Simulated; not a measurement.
# CePb, r2SCAN: a self-consistent calculation at fixed positions

Program: an electronic-structure code (development build), plane waves with its own PAW datasets. The cell is a known structure type with other elements put in, then strained and with its atoms displaced. It was generated, and needn't be a real material.

## Input

Lengths are in Å, energies in eV and positions fractional. Keys for the starting density, mixing and convergence are left out.

```yaml
crystal:
  lattice:
    - [-0.013191, 3.278527, 3.285554]
    - [3.266391, -0.006138, 3.2785]
    - [3.271976, 3.277058, -0.011722]
  atoms:
    - { symbol: Ce, position: [0.989336, 0.002672, 0.989544], spin: 1.0 }
    - { symbol: Pb, position: [0.47966, 0.487762, 0.491933], spin: 0.0 }
kpoints:
  mp_grid: { grid: [5, 5, 5], shift: [0.0, 0.5, 0.0] }
magnetization:
  spin_polarized: true
scf:
  occupations: { method: fermi_dirac }
hamiltonian:
  pseudopotentials: { kind: paw }
  xc: r2scan
basis:
  ecutwfc: 500
```

## Result

- Free energy: -18511.6389 eV per cell, -9255.8195 eV per atom (its zero depends on the PAW datasets)
- Energy extrapolated to zero smearing: -18511.5954 eV per cell
- Valence electrons: 26
- k-points at the start of the run: 63
- Spin: collinear
- Total spin moment of the cell: about 0.9 μB

Electrons near each atom are the smooth valence density's integral over a sphere (radii in Å: Ce 1.40, Pb 1.40). The spheres may overlap, only waves up to 11 Å⁻¹ are summed, and the values aren't ionic charges. The spin moments are the program's own, from other spheres that don't overlap.

| Atom | Electrons | Spin moment, μB |
|---|---|---|
| Ce 1 | 9.24 | 0.90 |
| Pb 2 | 12.21 | -0.01 |

Long-wave Fourier components of the smooth valence density, as its integral over the cell times exp(-iG·r), in electrons:

| h k l | d, Å | Re | Im |
|---|---|---|---|
| 1 0 0 | 3.797 | -2.97 | -0.77 |
| 0 0 1 | 3.795 | -3.04 | -0.06 |
| 0 1 0 | 3.787 | -3.02 | -0.82 |
| 1 1 1 | 3.777 | -2.78 | -1.63 |
| 1 1 0 | 3.288 | 13.2 | 1.94 |
| 1 0 1 | 3.281 | 13.2 | 2.14 |
| 0 1 1 | 3.276 | 13.3 | 1.30 |
| 1 0 -1 | 2.327 | 8.04 | 0.42 |
| 0 1 -1 | 2.324 | 8.01 | -0.08 |
| 1 -1 0 | 2.321 | 7.98 | 0.49 |
| 2 1 1 | 2.321 | 7.58 | 2.48 |
| 1 1 2 | 2.315 | 7.69 | 2.08 |
| 1 2 1 | 2.314 | 7.65 | 2.00 |
| 1 1 -1 | 1.985 | -2.55 | -0.65 |

This state isn't known to be the ground state. An open f shell has many self-consistent states, and a run often ends in a higher one.
